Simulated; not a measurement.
# Be2Si2La, PBE: a self-consistent calculation at fixed positions

Program: an electronic-structure code (development build), plane waves with its own PAW datasets. The cell is a known structure type with other elements put in, at an estimated volume. It was generated, and needn't be a real material.

## Input

Lengths are in Å, energies in eV and positions fractional. Keys for the starting density, mixing and convergence are left out.

```yaml
crystal:
  lattice:
    - [0.0, 3.90893, 0.0]
    - [3.90893, 0.0, 0.0]
    - [1.954465, 1.954465, -5.041037]
  atoms:
    - { symbol: Be, position: [0.75, 0.25, 0.5] }
    - { symbol: Be, position: [0.25, 0.75, 0.5] }
    - { symbol: Si, position: [0.381, 0.381, 0.238] }
    - { symbol: Si, position: [0.619, 0.619, 0.762] }
    - { symbol: La, position: [0.0, 0.0, 0.0] }
kpoints:
  mp_grid: { grid: [5, 5, 4], shift: [0.0, 0.0, 0.0] }
magnetization:
  spin_polarized: false
scf:
  occupations: { method: fermi_dirac }
  lower_state_search: "off"
hamiltonian:
  pseudopotentials: { kind: paw }
  xc: pbe
basis:
  ecutwfc: 420
```

## Result

- Free energy: -7708.8491 eV per cell, -1541.7698 eV per atom (its zero depends on the PAW datasets)
- Energy extrapolated to zero smearing: -7708.8146 eV per cell
- Valence electrons: 23
- k-points at the start of the run: 33
- Spin: not polarised

Electrons near each atom are the smooth valence density's integral over a sphere (radii in Å: Be 1.31, Si 1.40, La 1.40). The spheres may overlap, only waves up to 11 Å⁻¹ are summed, and the values aren't ionic charges.

| Atom | Electrons |
|---|---|
| Be 1 | 1.97 |
| Be 2 | 1.97 |
| Si 3 | 3.62 |
| Si 4 | 3.62 |
| La 5 | 8.41 |

Long-wave Fourier components of the smooth valence density, as its integral over the cell times exp(-iG·r), in electrons:

| h k l | d, Å | Re | Im |
|---|---|---|---|
| 0 0 1 | 5.041 | 5.24 | 0.00 |
| 0 1 0 | 3.645 | 2.86 | 0.00 |
| 0 1 1 | 3.645 | 2.86 | 0.00 |
| 1 0 0 | 3.645 | 2.86 | 0.00 |
| 1 0 1 | 3.645 | 2.86 | 0.00 |
| 1 1 1 | 2.764 | 4.12 | 0.00 |
| 1 -1 0 | 2.764 | 4.13 | 0.00 |
| 0 1 2 | 2.548 | 3.66 | 0.00 |
| 0 1 -1 | 2.548 | 3.67 | 0.00 |
| 1 0 2 | 2.548 | 3.66 | 0.00 |
| 1 0 -1 | 2.548 | 3.67 | 0.00 |
| 0 0 2 | 2.521 | 2.17 | 0.00 |
| 1 1 0 | 2.424 | 3.13 | 0.00 |
| 1 1 2 | 2.424 | 3.15 | 0.00 |

This state isn't known to be the ground state.
